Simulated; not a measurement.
# As8Nd6, r2SCAN: a self-consistent calculation at fixed positions

Program: an electronic-structure code (development build), plane waves with its own PAW datasets. The cell is a known structure type with other elements put in, then strained and with its atoms displaced. It was generated, and needn't be a real material.

## Input

Lengths are in Å, energies in eV and positions fractional. Keys for the starting density, mixing and convergence are left out.

```yaml
crystal:
  lattice:
    - [0.042308, 8.959099, 2.95802]
    - [-0.002299, 0.006627, 5.896182]
    - [7.476749, 0.032736, -2.950949]
  atoms:
    - { symbol: As, position: [0.977128, 0.874501, 0.171188] }
    - { symbol: As, position: [0.987411, 0.690718, 0.850808] }
    - { symbol: As, position: [0.531715, 0.933722, 0.335622] }
    - { symbol: As, position: [0.4942, 0.114311, 0.678387] }
    - { symbol: As, position: [0.857957, 0.355726, 0.655303] }
    - { symbol: As, position: [0.178823, 0.541387, 0.324149] }
    - { symbol: As, position: [0.340361, 0.949384, 0.789089] }
    - { symbol: As, position: [0.648541, 0.503967, 0.172912] }
    - { symbol: Nd, position: [0.991761, 0.24364, 0.983256] }
    - { symbol: Nd, position: [0.471083, 0.519924, 0.480744] }
    - { symbol: Nd, position: [0.157201, 0.146242, 0.501112] }
    - { symbol: Nd, position: [0.854601, 0.810049, 0.494056] }
    - { symbol: Nd, position: [0.643091, 0.8425, 0.979146] }
    - { symbol: Nd, position: [0.35121, 0.549583, 0.054225] }
kpoints:
  mp_grid: { grid: [2, 4, 3], shift: [0.5, 0.0, 0.0] }
magnetization:
  spin_polarized: false
scf:
  occupations: { method: fermi_dirac, width: 0.1232 }
  lower_state_search: standard
hamiltonian:
  pseudopotentials: { kind: paw }
  xc: r2scan
basis:
  ecutwfc: 500
```

## Result

- Free energy: -82986.3026 eV per cell, -5927.5930 eV per atom (its zero depends on the PAW datasets)
- Energy extrapolated to zero smearing: -82984.8592 eV per cell
- Valence electrons: 204
- k-points at the start of the run: 12
- Spin: not polarised

Electrons near each atom are the smooth valence density's integral over a sphere (radii in Å: As 1.40, Nd 1.40). The spheres may overlap, only waves up to 11 Å⁻¹ are summed, and the values aren't ionic charges.

| Atom | Electrons |
|---|---|
| As 1 | 14.10 |
| As 2 | 14.16 |
| As 3 | 14.25 |
| As 4 | 14.13 |
| As 5 | 14.14 |
| As 6 | 14.15 |
| As 7 | 14.21 |
| As 8 | 14.27 |
| Nd 9 | 11.47 |
| Nd 10 | 11.54 |
| Nd 11 | 11.48 |
| Nd 12 | 11.47 |
| Nd 13 | 11.50 |
| Nd 14 | 11.53 |

Long-wave Fourier components of the smooth valence density, as its integral over the cell times exp(-iG·r), in electrons:

| h k l | d, Å | Re | Im |
|---|---|---|---|
| 1 0 0 | 8.956 | -1.41 | 0.70 |
| 0 0 1 | 7.475 | -3.37 | -3.23 |
| 1 0 1 | 5.766 | 10.3 | 9.23 |
| 1 0 -1 | 5.712 | 9.14 | 1.77 |
| 1 1 0 | 5.252 | -15.1 | -1.21 |
| 0 1 -1 | 5.248 | -24.8 | -3.67 |
| 1 1 -1 | 5.244 | -8.23 | 17.7 |
| 0 1 0 | 5.235 | 0.76 | 19.6 |
| 2 0 0 | 4.478 | 35.7 | 8.10 |
| 2 1 0 | 4.050 | 18.3 | 8.49 |
| 1 -1 1 | 4.043 | 26.4 | -26.0 |
| 2 1 -1 | 4.037 | -7.01 | 21.2 |
| 1 -1 0 | 4.027 | -2.64 | -2.11 |
| 2 0 1 | 3.858 | -30.9 | 0.48 |

This state isn't known to be the ground state.
